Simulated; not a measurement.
# NLu3In, revPBE with spin-orbit coupling: a self-consistent calculation at fixed positions

Program: an electronic-structure code (development build), plane waves with its own PAW datasets. The cell is a known structure type with other elements put in, at an estimated volume. It was generated, and needn't be a real material.

## Input

Lengths are in Å, energies in eV and positions fractional. Keys for the starting density, mixing and convergence are left out.

```yaml
crystal:
  lattice:
    - [4.724818, 0.0, 0.0]
    - [0.0, 4.724818, 0.0]
    - [0.0, 0.0, 4.724818]
  atoms:
    - { symbol: "N", position: [0.5, 0.5, 0.5] }
    - { symbol: Lu, position: [0.5, 0.5, 0.0] }
    - { symbol: Lu, position: [0.0, 0.5, 0.5] }
    - { symbol: Lu, position: [0.5, 0.0, 0.5] }
    - { symbol: In, position: [0.0, 0.0, 0.0] }
kpoints:
  mp_grid: { grid: [4, 4, 4], shift: [0.0, 0.0, 0.0] }
magnetization:
  noncollinear: true
  spin_orbit: true
scf:
  occupations: { method: fermi_dirac }
hamiltonian:
  pseudopotentials: { kind: paw_fr }
  xc: revpbe
basis:
  ecutwfc: 420
```

## Result

- Free energy: -50270.4622 eV per cell, -10054.0924 eV per atom (its zero depends on the PAW datasets)
- Energy extrapolated to zero smearing: -50270.4319 eV per cell
- Valence electrons: 93
- k-points at the start of the run: 10
- Spin: spinor wavefunctions, with every site's spin moment under 0.01 μB

Electrons near each atom are the smooth valence density's integral over a sphere (radii in Å: N 1.02, Lu 1.40, In 1.40). The spheres may overlap, only waves up to 11 Å⁻¹ are summed, and the values aren't ionic charges.

| Atom | Electrons |
|---|---|
| N 1 | 4.89 |
| Lu 2 | 22.97 |
| Lu 3 | 22.97 |
| Lu 4 | 22.97 |
| In 5 | 11.57 |

Long-wave Fourier components of the smooth valence density, as its integral over the cell times exp(-iG·r), in electrons:

| h k l | d, Å | Re | Im |
|---|---|---|---|
| 0 0 1 | 4.725 | -15.0 | 0.00 |
| 0 1 0 | 4.725 | -15.0 | 0.00 |
| 1 0 0 | 4.725 | -15.0 | 0.00 |
| 0 1 1 | 3.341 | -6.16 | 0.00 |
| 0 1 -1 | 3.341 | -6.16 | 0.00 |
| 1 0 1 | 3.341 | -6.16 | 0.00 |
| 1 0 -1 | 3.341 | -6.16 | 0.00 |
| 1 1 0 | 3.341 | -6.16 | 0.00 |
| 1 -1 0 | 3.341 | -6.16 | 0.00 |
| 1 1 1 | 2.728 | 52.2 | 0.00 |
| 1 1 -1 | 2.728 | 52.2 | 0.00 |
| 1 -1 1 | 2.728 | 52.2 | 0.00 |
| 1 -1 -1 | 2.728 | 52.2 | 0.00 |
| 0 0 2 | 2.362 | 52.4 | 0.00 |

This state isn't known to be the ground state.
